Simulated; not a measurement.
# Cm2As2, PBE +U: a self-consistent calculation at fixed positions

Program: an electronic-structure code (development build), plane waves with its own PAW datasets. The cell is a known structure type with other elements put in, at an estimated volume. It was generated, and needn't be a real material.

## Input

Lengths are in Å, energies in eV and positions fractional. Keys for the starting density, mixing and convergence are left out.

```yaml
crystal:
  lattice:
    - [6.02808453, 3.01404227, 3.01404227]
    - [3.01404227, 6.02808453, 3.01404227]
    - [3.01404227, 3.01404227, 6.02808453]
  atoms:
    - { symbol: Cm, position: [0.0, 0.0, 0.0], spin: 7.0 }
    - { symbol: Cm, position: [0.5, 0.5, 0.5], spin: 7.0 }
    - { symbol: As, position: [0.25, 0.25, 0.25] }
    - { symbol: As, position: [0.75, 0.75, 0.75] }
kpoints:
  mp_grid: { grid: [5, 5, 5], shift: [0.5, 0.5, 0.5] }
magnetization:
  spin_polarized: true
scf:
  occupations: { method: fermi_dirac, width: 0.0388 }
hamiltonian:
  pseudopotentials: { kind: paw }
  xc: pbe
  hubbard:
    projectors: all-electron-ortho-atomic
    sites: [{ species: Cm, l: f, u_eff: 6.56 }]
basis:
  ecutwfc: 420
```

## Result

- Free energy: -42105.4226 eV per cell, -10526.3557 eV per atom (its zero depends on the PAW datasets)
- Energy extrapolated to zero smearing: -42105.4209 eV per cell
- Valence electrons: 66
- k-points at the start of the run: 19
- Spin: collinear
- Total spin moment of the cell: about 14.0 μB

Electrons near each atom are the smooth valence density's integral over a sphere (radii in Å: Cm 1.40, As 1.40). The spheres may overlap, only waves up to 11 Å⁻¹ are summed, and the values aren't ionic charges. The spin moments are the program's own, from other spheres that don't overlap.

| Atom | Electrons | Spin moment, μB |
|---|---|---|
| Cm 1 | 15.24 | 6.89 |
| Cm 2 | 15.24 | 6.89 |
| As 3 | 14.20 | -0.14 |
| As 4 | 14.20 | -0.14 |

Long-wave Fourier components of the smooth valence density, as its integral over the cell times exp(-iG·r), in electrons:

| h k l | d, Å | Re | Im |
|---|---|---|---|
| 2 2 2 | 3.480 | -0.40 | 0.00 |
| 0 1 1 | 3.480 | -0.40 | 0.00 |
| 1 0 1 | 3.480 | -0.40 | 0.00 |
| 1 1 0 | 3.480 | -0.40 | 0.00 |
| 1 2 1 | 3.014 | 39.4 | 0.00 |
| 2 1 1 | 3.014 | 39.4 | 0.00 |
| 1 1 2 | 3.014 | 39.4 | 0.00 |
| 3 3 2 | 2.131 | 27.4 | 0.00 |
| 2 3 3 | 2.131 | 27.4 | 0.00 |
| 3 2 3 | 2.131 | 27.4 | 0.00 |
| 0 1 -1 | 2.131 | 27.4 | 0.00 |
| 1 0 -1 | 2.131 | 27.4 | 0.00 |
| 1 -1 0 | 2.131 | 27.4 | 0.00 |
| 3 4 3 | 1.817 | -3.66 | 0.00 |

This state isn't known to be the ground state. An open f shell has many self-consistent states, and a run often ends in a higher one.
